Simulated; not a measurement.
# Sn2Zr6, PBE0: a self-consistent calculation at fixed positions

Program: an electronic-structure code (development build), plane waves with its own PAW datasets. The cell is a known structure type with other elements put in, at an estimated volume. It was generated, and needn't be a real material.

## Input

Lengths are in Å, energies in eV and positions fractional. Keys for the starting density, mixing and convergence are left out.

```yaml
crystal:
  lattice:
    - [3.056392, 5.293826, 0.0]
    - [-3.056392, 5.293826, 0.0]
    - [0.0, -3.529214, 5.643697]
  atoms:
    - { symbol: Sn, position: [0.0, 0.0, 0.0] }
    - { symbol: Sn, position: [0.5, 0.5, 0.5] }
    - { symbol: Zr, position: [0.59, 0.91, 0.75] }
    - { symbol: Zr, position: [0.25, 0.59, 0.75] }
    - { symbol: Zr, position: [0.91, 0.25, 0.75] }
    - { symbol: Zr, position: [0.41, 0.09, 0.25] }
    - { symbol: Zr, position: [0.75, 0.41, 0.25] }
    - { symbol: Zr, position: [0.09, 0.75, 0.25] }
kpoints:
  mp_grid: { grid: [2, 2, 2], shift: [0, 0, 0] }
magnetization:
  spin_polarized: false
scf:
  occupations: { method: fermi_dirac }
hamiltonian:
  pseudopotentials: { kind: paw }
  xc: pbe0
basis:
  ecutwfc: 420
```

## Result

The hybrid ran on the mesh above. Its free energy and density were then corrected to a 4×4×3 mesh, by adding the change that a PBE run showed between the two meshes.

- Free energy: -37159.4667 eV per cell, -4644.9333 eV per atom (its zero depends on the PAW datasets)
- Valence electrons: 100
- k-points at the start of the run: 4
- Spin: not polarised

Electrons near each atom are the smooth valence density's integral over a sphere (radii in Å: Sn 1.40, Zr 1.40). The spheres may overlap, only waves up to 11 Å⁻¹ are summed, and the values aren't ionic charges.

| Atom | Electrons |
|---|---|
| Sn 1 | 13.54 |
| Sn 2 | 13.54 |
| Zr 3 | 10.13 |
| Zr 4 | 10.14 |
| Zr 5 | 10.14 |
| Zr 6 | 10.13 |
| Zr 7 | 10.14 |
| Zr 8 | 10.14 |

Long-wave Fourier components of the smooth valence density, as its integral over the cell times exp(-iG·r), in electrons:

| h k l | d, Å | Re | Im |
|---|---|---|---|
| 0 1 -1 | 4.489 | 22.8 | 0.00 |
| 1 0 -1 | 4.489 | 22.8 | 0.00 |
| 1 1 0 | 4.489 | 22.8 | 0.00 |
| 1 1 -2 | 3.306 | 16.7 | 0.00 |
| 0 1 1 | 3.306 | 16.8 | 0.00 |
| 1 0 1 | 3.306 | 16.8 | 0.00 |
| 1 2 -1 | 3.056 | -1.18 | 0.00 |
| 1 -1 0 | 3.056 | -1.18 | 0.00 |
| 2 1 -1 | 3.056 | -1.18 | 0.00 |
| 0 0 2 | 2.822 | -16.9 | 0.00 |
| 1 2 0 | 2.688 | -26.2 | 0.00 |
| 1 2 -2 | 2.688 | 26.2 | 0.00 |
| 1 -1 1 | 2.688 | -26.2 | 0.00 |
| 1 -1 -1 | 2.688 | 26.2 | 0.00 |

This state isn't known to be the ground state.
